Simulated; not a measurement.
# Pa4, PBE: a self-consistent calculation at fixed positions

Program: an electronic-structure code (development build), plane waves with its own PAW datasets. The cell is a known structure type with other elements put in, then strained and with its atoms displaced. It was generated, and needn't be a real material.

## Input

Lengths are in Å, energies in eV and positions fractional. Keys for the starting density, mixing and convergence are left out.

```yaml
crystal:
  lattice:
    - [1.683957, 2.889818, 0.023433]
    - [-1.671126, 2.88241, 0.04724]
    - [-0.077096, 0.132136, 10.799359]
  atoms:
    - { symbol: Pa, position: [0.023743, 0.993342, 0.994777] }
    - { symbol: Pa, position: [0.987186, 0.009129, 0.502729] }
    - { symbol: Pa, position: [0.320531, 0.344971, 0.751715] }
    - { symbol: Pa, position: [0.673037, 0.651847, 0.246651] }
kpoints:
  mp_grid: { grid: [6, 6, 2], shift: [0.0, 0.0, 0.5] }
magnetization:
  spin_polarized: false
scf:
  occupations: { method: fermi_dirac }
  lower_state_search: "off"
hamiltonian:
  pseudopotentials: { kind: paw }
  xc: pbe
basis:
  ecutwfc: 420
```

## Result

- Free energy: -54591.1843 eV per cell, -13647.7961 eV per atom (its zero depends on the PAW datasets)
- Energy extrapolated to zero smearing: -54591.0265 eV per cell
- Valence electrons: 52
- k-points at the start of the run: 36
- Spin: not polarised

Electrons near each atom are the smooth valence density's integral over a sphere (radii in Å: Pa 1.40). The spheres may overlap, only waves up to 11 Å⁻¹ are summed, and the values aren't ionic charges.

| Atom | Electrons |
|---|---|
| Pa 1 | 9.95 |
| Pa 2 | 9.92 |
| Pa 3 | 9.96 |
| Pa 4 | 9.91 |

Long-wave Fourier components of the smooth valence density, as its integral over the cell times exp(-iG·r), in electrons:

| h k l | d, Å | Re | Im |
|---|---|---|---|
| 0 0 1 | 10.796 | 0.38 | 0.60 |
| 0 0 2 | 5.398 | -0.02 | 0.10 |
| 0 0 3 | 3.599 | -0.62 | 0.94 |
| 1 0 0 | 2.906 | 4.83 | -0.41 |
| 0 1 0 | 2.894 | 3.76 | -0.13 |
| 1 1 0 | 2.885 | 4.50 | -0.48 |
| 0 1 1 | 2.813 | 6.70 | 0.71 |
| 1 0 -1 | 2.806 | -7.44 | -1.27 |
| 1 0 1 | 2.806 | 7.27 | -0.55 |
| 1 1 1 | 2.805 | -7.25 | -0.59 |
| 0 1 -1 | 2.779 | -6.65 | 0.16 |
| 1 1 -1 | 2.771 | 6.89 | -0.54 |
| 0 0 4 | 2.699 | 14.9 | 0.39 |
| 0 1 2 | 2.578 | 10.7 | 0.14 |

This state isn't known to be the ground state.
